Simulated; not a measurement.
# ErYRu4Ge4, PBEsol +U: a self-consistent calculation at fixed positions

Program: an electronic-structure code (development build), plane waves with its own PAW datasets. The cell is a crystal's, with a point defect. It was generated, and needn't be a real material.

## Input

Lengths are in Å, energies in eV and positions fractional. Keys for the starting density, mixing and convergence are left out.

```yaml
crystal:
  lattice:
    - [-2.090845, 6.248216, 4.731225]
    - [4.25192, 0.022911, 0.000643]
    - [2.136667, 2.1321, -4.775147]
  atoms:
    - { symbol: Er, position: [0.017795, 0.994543, 0.017661] }
    - { symbol: "Y", position: [0.500464, 0.005554, 0.486603] }
    - { symbol: Ru, position: [0.369434, 0.245872, 0.880458] }
    - { symbol: Ru, position: [0.87456, 0.243823, 0.369102] }
    - { symbol: Ru, position: [0.118441, 0.757444, 0.614823] }
    - { symbol: Ru, position: [0.635347, 0.738043, 0.127678] }
    - { symbol: Ge, position: [0.192175, 0.367845, 0.450289] }
    - { symbol: Ge, position: [0.701074, 0.375189, 0.959793] }
    - { symbol: Ge, position: [0.314827, 0.656507, 0.051031] }
    - { symbol: Ge, position: [0.801352, 0.641383, 0.544987] }
kpoints:
  mp_grid: { grid: [3, 5, 4], shift: [0.0, 0.0, 0.0] }
magnetization:
  spin_polarized: false
scf:
  occupations: { method: fermi_dirac }
hamiltonian:
  pseudopotentials: { kind: paw }
  xc: pbesol
  hubbard:
    projectors: all-electron-ortho-atomic
    sites:
      - { species: Er, l: f, u_eff: 3.61 }
      - { species: Ru, l: d, u_eff: 0.99 }
basis:
  ecutwfc: 420
```

## Result

- Free energy: -56047.7122 eV per cell, -5604.7712 eV per atom (its zero depends on the PAW datasets)
- Energy extrapolated to zero smearing: -56047.6102 eV per cell
- Valence electrons: 153
- k-points at the start of the run: 31
- Spin: not polarised

Electrons near each atom are the smooth valence density's integral over a sphere (radii in Å: Er 1.40, Y 1.40, Ru 1.40, Ge 1.40). The spheres may overlap, only waves up to 11 Å⁻¹ are summed, and the values aren't ionic charges.

| Atom | Electrons |
|---|---|
| Er 1 | 20.07 |
| Y 2 | 8.84 |
| Ru 3 | 15.48 |
| Ru 4 | 15.55 |
| Ru 5 | 15.44 |
| Ru 6 | 15.54 |
| Ge 7 | 13.66 |
| Ge 8 | 13.72 |
| Ge 9 | 13.65 |
| Ge 10 | 13.72 |

Eigenvalues of the Hubbard occupation matrices (for one spin):

- Er 1 4f: 0.01 0.95 0.96 0.98 0.99 0.99 0.99
- Ru 3 4d: 0.65 0.76 0.77 0.80 0.81
- Ru 4 4d: 0.66 0.76 0.77 0.79 0.80
- Ru 5 4d: 0.66 0.76 0.77 0.79 0.80
- Ru 6 4d: 0.66 0.76 0.78 0.79 0.81

Long-wave Fourier components of the smooth valence density, as its integral over the cell times exp(-iG·r), in electrons:

| h k l | d, Å | Re | Im |
|---|---|---|---|
| 1 0 0 | 7.641 | 11.8 | -0.84 |
| 0 0 1 | 5.088 | 10.4 | -5.35 |
| 1 0 -1 | 4.764 | -28.8 | -0.21 |
| 0 1 0 | 3.883 | -4.23 | 2.10 |
| 1 -1 -1 | 3.882 | -7.53 | -2.88 |
| 1 0 1 | 3.850 | -2.96 | -2.62 |
| 2 0 0 | 3.821 | -11.8 | -2.69 |
| 0 1 1 | 3.738 | 9.29 | -0.98 |
| 1 -1 0 | 3.707 | 11.8 | -4.18 |
| 2 0 -1 | 3.456 | 7.94 | 0.58 |
| 1 1 0 | 3.260 | 9.64 | -3.97 |
| 2 -1 -1 | 3.238 | 6.77 | -1.45 |
| 1 1 1 | 3.001 | 19.1 | -7.49 |
| 2 -1 0 | 2.968 | 18.9 | -1.61 |

This state isn't known to be the ground state.
